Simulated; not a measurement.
# F2Sr2Se2Cu2, PBE with spin-orbit coupling: a self-consistent calculation at fixed positions

Program: an electronic-structure code (development build), plane waves with its own PAW datasets. The cell matches entry 1528748 of the Crystallography Open Database, at 1.043 times its volume per atom.

## Input

Lengths are in Å, energies in eV and positions fractional. Keys for the starting density, mixing and convergence are left out.

```yaml
crystal:
  lattice:
    - [4.120902, 0.0, 0.0]
    - [0.0, 4.120902, 0.0]
    - [0.0, 0.0, 8.968007]
  atoms:
    - { symbol: F, position: [0.25, 0.75, 0.5] }
    - { symbol: F, position: [0.75, 0.25, 0.5] }
    - { symbol: Sr, position: [0.25, 0.25, 0.1601] }
    - { symbol: Sr, position: [0.75, 0.75, 0.8399] }
    - { symbol: Se, position: [0.25, 0.25, 0.6708] }
    - { symbol: Se, position: [0.75, 0.75, 0.3292] }
    - { symbol: Cu, position: [0.25, 0.75, 0.0] }
    - { symbol: Cu, position: [0.75, 0.25, 0.0] }
kpoints:
  mp_grid: { grid: [5, 5, 2], shift: [0.0, 0.0, 0.5] }
magnetization:
  noncollinear: true
  spin_orbit: true
scf:
  occupations: { method: methfessel_paxton, width: 0.2344 }
hamiltonian:
  pseudopotentials: { kind: paw_fr }
  xc: pbe
basis:
  ecutwfc: 420
```

## Result

- Free energy: -32889.0849 eV per cell, -4111.1356 eV per atom (its zero depends on the PAW datasets)
- Energy extrapolated to zero smearing: -32889.0795 eV per cell
- Valence electrons: 104
- k-points at the start of the run: 6
- Spin: spinor wavefunctions, with every site's spin moment under 0.01 μB

Electrons near each atom are the smooth valence density's integral over a sphere (radii in Å: F 0.96, Sr 1.40, Se 1.40, Cu 1.40). The spheres may overlap, only waves up to 11 Å⁻¹ are summed, and the values aren't ionic charges.

| Atom | Electrons |
|---|---|
| F 1 | 6.56 |
| F 2 | 6.56 |
| Sr 3 | 8.41 |
| Sr 4 | 8.41 |
| Se 5 | 14.62 |
| Se 6 | 14.62 |
| Cu 7 | 18.70 |
| Cu 8 | 18.70 |

Long-wave Fourier components of the smooth valence density, as its integral over the cell times exp(-iG·r), in electrons:

| h k l | d, Å | Re | Im |
|---|---|---|---|
| 0 0 1 | 8.968 | 18.1 | 0.00 |
| 0 0 2 | 4.484 | 25.9 | 0.00 |
| 0 1 1 | 3.744 | 11.8 | 0.00 |
| 0 1 -1 | 3.744 | -11.8 | 0.00 |
| 1 0 1 | 3.744 | 11.8 | 0.00 |
| 1 0 -1 | 3.744 | -11.8 | 0.00 |
| 0 1 2 | 3.034 | -26.6 | 0.00 |
| 0 1 -2 | 3.034 | 26.6 | 0.00 |
| 1 0 2 | 3.034 | -26.6 | 0.00 |
| 1 0 -2 | 3.034 | 26.6 | 0.00 |
| 0 0 3 | 2.989 | 30.5 | 0.00 |
| 1 1 0 | 2.914 | 9.51 | 0.00 |
| 1 -1 0 | 2.914 | -9.51 | 0.00 |
| 1 1 1 | 2.771 | 22.7 | 0.00 |

A later search on this cell and these settings reached a state 3.9 meV per atom lower, so the state above isn't the ground state.
